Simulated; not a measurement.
# Ni4K2O6, a composed functional: a self-consistent calculation at fixed positions

Program: an electronic-structure code (development build), plane waves with its own PAW datasets. The cell is a known structure type with other elements put in, then strained and with its atoms displaced. It was generated, and needn't be a real material.

## Input

Lengths are in Å, energies in eV and positions fractional. Keys for the starting density, mixing and convergence are left out.

```yaml
crystal:
  lattice:
    - [2.837957, 5.066066, -0.023683]
    - [-2.885416, 5.093466, -0.119298]
    - [-2.771053, 1.621874, 6.02123]
  atoms:
    - { symbol: Ni, position: [0.007053, 0.512831, 0.998704] }
    - { symbol: Ni, position: [0.479127, 0.003943, 0.994855] }
    - { symbol: Ni, position: [0.530109, 0.494352, 0.994642] }
    - { symbol: Ni, position: [0.024887, 0.961394, 0.004996] }
    - { symbol: K, position: [0.177403, 0.658437, 0.501138] }
    - { symbol: K, position: [0.846947, 0.330689, 0.512581] }
    - { symbol: O, position: [0.128347, 0.758572, 0.842722] }
    - { symbol: O, position: [0.117277, 0.292192, 0.837038] }
    - { symbol: O, position: [0.598902, 0.27753, 0.864387] }
    - { symbol: O, position: [0.850968, 0.237947, 0.169489] }
    - { symbol: O, position: [0.387461, 0.731653, 0.153849] }
    - { symbol: O, position: [0.860367, 0.723591, 0.163249] }
kpoints:
  mp_grid: { grid: [4, 4, 3], shift: [0.0, 0.0, 0.0] }
magnetization:
  spin_polarized: false
scf:
  occupations: { method: tetrahedron }
  lower_state_search: "off"
hamiltonian:
  pseudopotentials: { kind: paw }
  xc: { exchange: r2scan, correlation: pbesol }
basis:
  ecutwfc: 500
```

## Result

- Free energy: -29908.4219 eV per cell, -2492.3685 eV per atom (its zero depends on the PAW datasets)
- Valence electrons: 126
- k-points at the start of the run: 26
- Spin: not polarised

Electrons near each atom are the smooth valence density's integral over a sphere (radii in Å: Ni 1.38, K 1.40, O 0.95). The spheres may overlap, only waves up to 11 Å⁻¹ are summed, and the values aren't ionic charges.

| Atom | Electrons |
|---|---|
| Ni 1 | 18.13 |
| Ni 2 | 18.30 |
| Ni 3 | 19.04 |
| Ni 4 | 18.31 |
| K 5 | 7.90 |
| K 6 | 7.90 |
| O 7 | 5.74 |
| O 8 | 5.70 |
| O 9 | 5.75 |
| O 10 | 5.70 |
| O 11 | 5.74 |
| O 12 | 5.68 |

Long-wave Fourier components of the smooth valence density, as its integral over the cell times exp(-iG·r), in electrons:

| h k l | d, Å | Re | Im |
|---|---|---|---|
| 0 0 1 | 6.089 | 69.9 | 0.72 |
| 1 1 0 | 4.928 | 13.8 | -0.48 |
| 1 0 0 | 4.810 | 13.1 | -2.11 |
| 0 1 1 | 4.774 | 13.6 | 2.56 |
| 0 1 0 | 4.468 | -10.5 | 3.93 |
| 1 1 1 | 4.387 | -7.88 | -0.86 |
| 1 0 -1 | 4.336 | -12.2 | -1.16 |
| 1 1 -1 | 3.443 | 3.59 | 1.37 |
| 1 0 1 | 3.386 | 3.40 | -1.53 |
| 0 1 2 | 3.304 | 3.13 | 1.63 |
| 0 0 2 | 3.044 | 53.3 | 0.91 |
| 0 1 -1 | 3.012 | -3.92 | 5.02 |
| 1 1 2 | 2.927 | -3.54 | -1.30 |
| 1 2 1 | 2.925 | 0.52 | -0.45 |

This state isn't known to be the ground state.
